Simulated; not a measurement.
# O8S2Na2, PBE: a self-consistent calculation at fixed positions

Program: an electronic-structure code (development build), plane waves with its own PAW datasets. The cell is a known structure type with other elements put in, at an estimated volume. It was generated, and needn't be a real material.

## Input

Lengths are in Å, energies in eV and positions fractional. Keys for the starting density, mixing and convergence are left out.

```yaml
crystal:
  lattice:
    - [4.632157, 0.0, 0.0]
    - [0.0, 4.652763, 0.0]
    - [0.0, 0.0, 6.465616]
  atoms:
    - { symbol: O, position: [0.36, 0.6703, 0.0] }
    - { symbol: O, position: [0.64, 0.1703, 0.5] }
    - { symbol: S, position: [0.6657, 0.7306, 0.0] }
    - { symbol: S, position: [0.3343, 0.2306, 0.5] }
    - { symbol: O, position: [0.7009, 0.0421, 0.0] }
    - { symbol: O, position: [0.2991, 0.5421, 0.5] }
    - { symbol: Na, position: [0.14161, 0.25, 0.0] }
    - { symbol: Na, position: [0.85839, 0.75, 0.5] }
    - { symbol: O, position: [0.8052, 0.6013, 0.1798] }
    - { symbol: O, position: [0.8052, 0.6013, 0.8202] }
    - { symbol: O, position: [0.1948, 0.1013, 0.6798] }
    - { symbol: O, position: [0.1948, 0.1013, 0.3202] }
kpoints:
  mp_grid: { grid: [4, 4, 3], shift: [0.5, 0.5, 0.5] }
magnetization:
  spin_polarized: false
scf:
  occupations: { method: fermi_dirac }
  lower_state_search: "off"
hamiltonian:
  pseudopotentials: { kind: paw }
  xc: pbe
basis:
  ecutwfc: 420
```

## Result

- Free energy: -9311.7001 eV per cell, -775.9750 eV per atom (its zero depends on the PAW datasets)
- Energy extrapolated to zero smearing: -9311.5048 eV per cell
- Valence electrons: 78
- k-points at the start of the run: 8
- Spin: not polarised

Electrons near each atom are the smooth valence density's integral over a sphere (radii in Å: O 0.95, S 1.32, Na 1.40). The spheres may overlap, only waves up to 11 Å⁻¹ are summed, and the values aren't ionic charges.

| Atom | Electrons |
|---|---|
| O 1 | 5.93 |
| O 2 | 5.93 |
| S 3 | 10.66 |
| S 4 | 10.66 |
| O 5 | 5.91 |
| O 6 | 5.91 |
| Na 7 | 8.54 |
| Na 8 | 8.54 |
| O 9 | 5.91 |
| O 10 | 5.91 |
| O 11 | 5.91 |
| O 12 | 5.91 |

Long-wave Fourier components of the smooth valence density, as its integral over the cell times exp(-iG·r), in electrons:

| h k l | d, Å | Re | Im |
|---|---|---|---|
| 1 0 0 | 4.632 | 3.05 | 0.00 |
| 0 1 1 | 3.777 | -2.77 | 2.92 |
| 0 1 -1 | 3.777 | -2.77 | 2.92 |
| 1 0 1 | 3.765 | 0.00 | 3.96 |
| 1 0 -1 | 3.765 | 0.00 | 3.96 |
| 1 1 0 | 3.283 | -17.0 | -2.60 |
| 1 -1 0 | 3.283 | 17.0 | -2.60 |
| 0 0 2 | 3.233 | 25.5 | 0.00 |
| 1 1 1 | 2.927 | -1.68 | -13.2 |
| 1 1 -1 | 2.927 | -1.68 | -13.2 |
| 1 -1 1 | 2.927 | -1.68 | 13.2 |
| 1 -1 -1 | 2.927 | -1.68 | 13.2 |
| 1 0 2 | 2.651 | -5.09 | 0.00 |
| 1 0 -2 | 2.651 | -5.09 | 0.00 |

This state isn't known to be the ground state.
